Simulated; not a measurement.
# Hf2Co4Sn2, PBE with spin-orbit coupling: a self-consistent calculation at fixed positions

Program: an electronic-structure code (development build), plane waves with its own PAW datasets. The cell matches entry 1540771 of the Crystallography Open Database, at 1.047 times its volume per atom.

## Input

Lengths are in Å, energies in eV and positions fractional. Keys for the starting density, mixing and convergence are left out.

```yaml
crystal:
  lattice:
    - [3.15736683, 3.15736683, 6.31473365]
    - [6.31473365, 3.15736683, 3.15736683]
    - [3.15736683, 6.31473365, 3.15736683]
  atoms:
    - { symbol: Hf, position: [0.0, 0.0, 0.0] }
    - { symbol: Hf, position: [0.5, 0.5, 0.5] }
    - { symbol: Co, position: [0.125, 0.125, 0.125], spin: 3, spin_axis: [0.40825, 0.8165, 0.40825] }
    - { symbol: Co, position: [0.625, 0.625, 0.625], spin: 3, spin_axis: [0.40825, 0.8165, 0.40825] }
    - { symbol: Co, position: [0.375, 0.375, 0.375], spin: 3, spin_axis: [0.40825, 0.8165, 0.40825] }
    - { symbol: Co, position: [0.875, 0.875, 0.875], spin: 3, spin_axis: [0.40825, 0.8165, 0.40825] }
    - { symbol: Sn, position: [0.25, 0.25, 0.25] }
    - { symbol: Sn, position: [0.75, 0.75, 0.75] }
kpoints:
  mp_grid: { grid: [5, 5, 5], shift: [0.0, 0.0, 0.0] }
magnetization:
  noncollinear: true
  spin_orbit: true
scf:
  occupations: { method: fermi_dirac }
hamiltonian:
  pseudopotentials: { kind: paw_fr }
  xc: pbe
basis:
  ecutwfc: 420
```

## Result

- Free energy: -64041.3351 eV per cell, -8005.1669 eV per atom (its zero depends on the PAW datasets)
- Energy extrapolated to zero smearing: -64041.2976 eV per cell
- Valence electrons: 148
- k-points at the start of the run: 39
- Spin: spinor wavefunctions
- Total spin moment of the cell: about (2.0, 2.7, 2.0) μB

Electrons near each atom are the smooth valence density's integral over a sphere (radii in Å: Hf 1.40, Co 1.39, Sn 1.40). The spheres may overlap, only waves up to 11 Å⁻¹ are summed, and the values aren't ionic charges. The spin moments are the program's own, under a smooth weight round each atom that overlaps its neighbours', so an atom can show some of a neighbour's spin and they needn't add up to the total.

| Atom | Electrons | Spin moment (x, y, z), μB |
|---|---|---|
| Hf 1 | 24.08 | -0.03, -0.04, -0.03 |
| Hf 2 | 24.08 | -0.03, -0.04, -0.03 |
| Co 3 | 16.81 | 0.52, 0.69, 0.52 |
| Co 4 | 16.81 | 0.52, 0.69, 0.52 |
| Co 5 | 16.81 | 0.52, 0.69, 0.52 |
| Co 6 | 16.81 | 0.52, 0.69, 0.52 |
| Sn 7 | 12.48 | 0.00, 0.01, 0.00 |
| Sn 8 | 12.48 | 0.00, 0.01, 0.00 |

Long-wave Fourier components of the smooth valence density, as its integral over the cell times exp(-iG·r), in electrons:

| h k l | d, Å | Re | Im |
|---|---|---|---|
| 2 2 2 | 3.646 | 20.0 | 0.00 |
| 0 1 1 | 3.646 | 20.0 | 0.00 |
| 1 0 1 | 3.646 | 20.0 | 0.00 |
| 1 1 0 | 3.646 | 20.0 | 0.00 |
| 1 1 2 | 3.157 | 1.10 | 0.00 |
| 2 1 1 | 3.157 | 1.10 | 0.00 |
| 1 2 1 | 3.157 | 1.10 | 0.00 |
| 3 2 3 | 2.233 | 81.0 | 0.00 |
| 2 3 3 | 2.233 | 81.0 | 0.00 |
| 3 3 2 | 2.233 | 81.0 | 0.00 |
| 1 0 -1 | 2.233 | 81.0 | 0.00 |
| 0 1 -1 | 2.233 | 81.0 | 0.00 |
| 1 -1 0 | 2.233 | 81.0 | 0.00 |
| 3 3 4 | 1.904 | 13.1 | 0.00 |

This state isn't known to be the ground state.
